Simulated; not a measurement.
# Cs7F7, r2SCAN: a self-consistent calculation at fixed positions

Program: an electronic-structure code (development build), plane waves with its own PAW datasets. The cell is a slab in vacuum. It was generated, and needn't be a real material.

## Input

Lengths are in Å, energies in eV and positions fractional. Keys for the starting density, mixing and convergence are left out.

```yaml
crystal:
  lattice:
    - [4.306733, 0.0, 0.0]
    - [-2.216687, -3.732632, 0.0]
    - [0.0, 0.0, 39.80492441]
  atoms:
    - { symbol: Cs, position: [0.082032, 0.913348, 0.21354142] }
    - { symbol: Cs, position: [0.433349, 0.573725, 0.30225816] }
    - { symbol: Cs, position: [0.780581, 0.290537, 0.38959904] }
    - { symbol: Cs, position: [0.101851, 0.933408, 0.47657285] }
    - { symbol: Cs, position: [0.423765, 0.554114, 0.56324949] }
    - { symbol: Cs, position: [0.756437, 0.225614, 0.65270597] }
    - { symbol: Cs, position: [0.135846, 0.89936, 0.74353833] }
    - { symbol: F, position: [0.775032, 0.282983, 0.25965678] }
    - { symbol: F, position: [0.081206, 0.888289, 0.34704745] }
    - { symbol: F, position: [0.45198, 0.577143, 0.43235705] }
    - { symbol: F, position: [0.77484, 0.218843, 0.52344] }
    - { symbol: F, position: [0.096193, 0.899013, 0.60837531] }
    - { symbol: F, position: [0.436308, 0.533279, 0.69947593] }
    - { symbol: F, position: [0.783076, 0.218396, 0.78645858] }
kpoints:
  mp_grid: { grid: [5, 5, 1], shift: [0.0, 0.0, 0.0] }
magnetization:
  spin_polarized: false
scf:
  occupations: { method: fermi_dirac }
  lower_state_search: "off"
hamiltonian:
  pseudopotentials: { kind: paw }
  xc: r2scan
efield:
  axis: 3
  dipole_correction: true
basis:
  ecutwfc: 500
```

## Result

- Free energy: -45485.6115 eV per cell, -3248.9723 eV per atom (its zero depends on the PAW datasets)
- Energy extrapolated to zero smearing: -45485.5182 eV per cell
- Valence electrons: 112
- k-points at the start of the run: 13
- Spin: not polarised

Electrons near each atom are the smooth valence density's integral over a sphere (radii in Å: Cs 1.40, F 0.96). The spheres may overlap, only waves up to 11 Å⁻¹ are summed, and the values aren't ionic charges.

| Atom | Electrons |
|---|---|
| Cs 1 | 6.67 |
| Cs 2 | 6.69 |
| Cs 3 | 6.70 |
| Cs 4 | 6.69 |
| Cs 5 | 6.69 |
| Cs 6 | 6.68 |
| Cs 7 | 6.68 |
| F 8 | 6.69 |
| F 9 | 6.70 |
| F 10 | 6.70 |
| F 11 | 6.70 |
| F 12 | 6.69 |
| F 13 | 6.68 |
| F 14 | 6.53 |

Long-wave Fourier components of the smooth valence density, as its integral over the cell times exp(-iG·r), in electrons:

| h k l | d, Å | Re | Im |
|---|---|---|---|
| 0 0 1 | 39.805 | -54.0 | -1.14 |
| 0 0 2 | 19.902 | -18.8 | 0.23 |
| 0 0 3 | 13.268 | 8.30 | 0.03 |
| 0 0 4 | 9.951 | 13.7 | -0.61 |
| 0 0 5 | 7.961 | 3.55 | 1.51 |
| 0 0 6 | 6.634 | -8.49 | -0.57 |
| 0 0 7 | 5.686 | -5.42 | 0.84 |
| 0 0 8 | 4.976 | 1.09 | -1.42 |
| 0 0 9 | 4.423 | 5.66 | -0.90 |
| 0 0 10 | 3.981 | 2.04 | -2.21 |
| 1 -1 0 | 3.758 | -2.21 | -4.25 |
| 1 -1 1 | 3.741 | -7.39 | -1.69 |
| 1 -1 -1 | 3.741 | 1.35 | 1.74 |
| 0 1 0 | 3.733 | 2.02 | -4.80 |

This state isn't known to be the ground state.
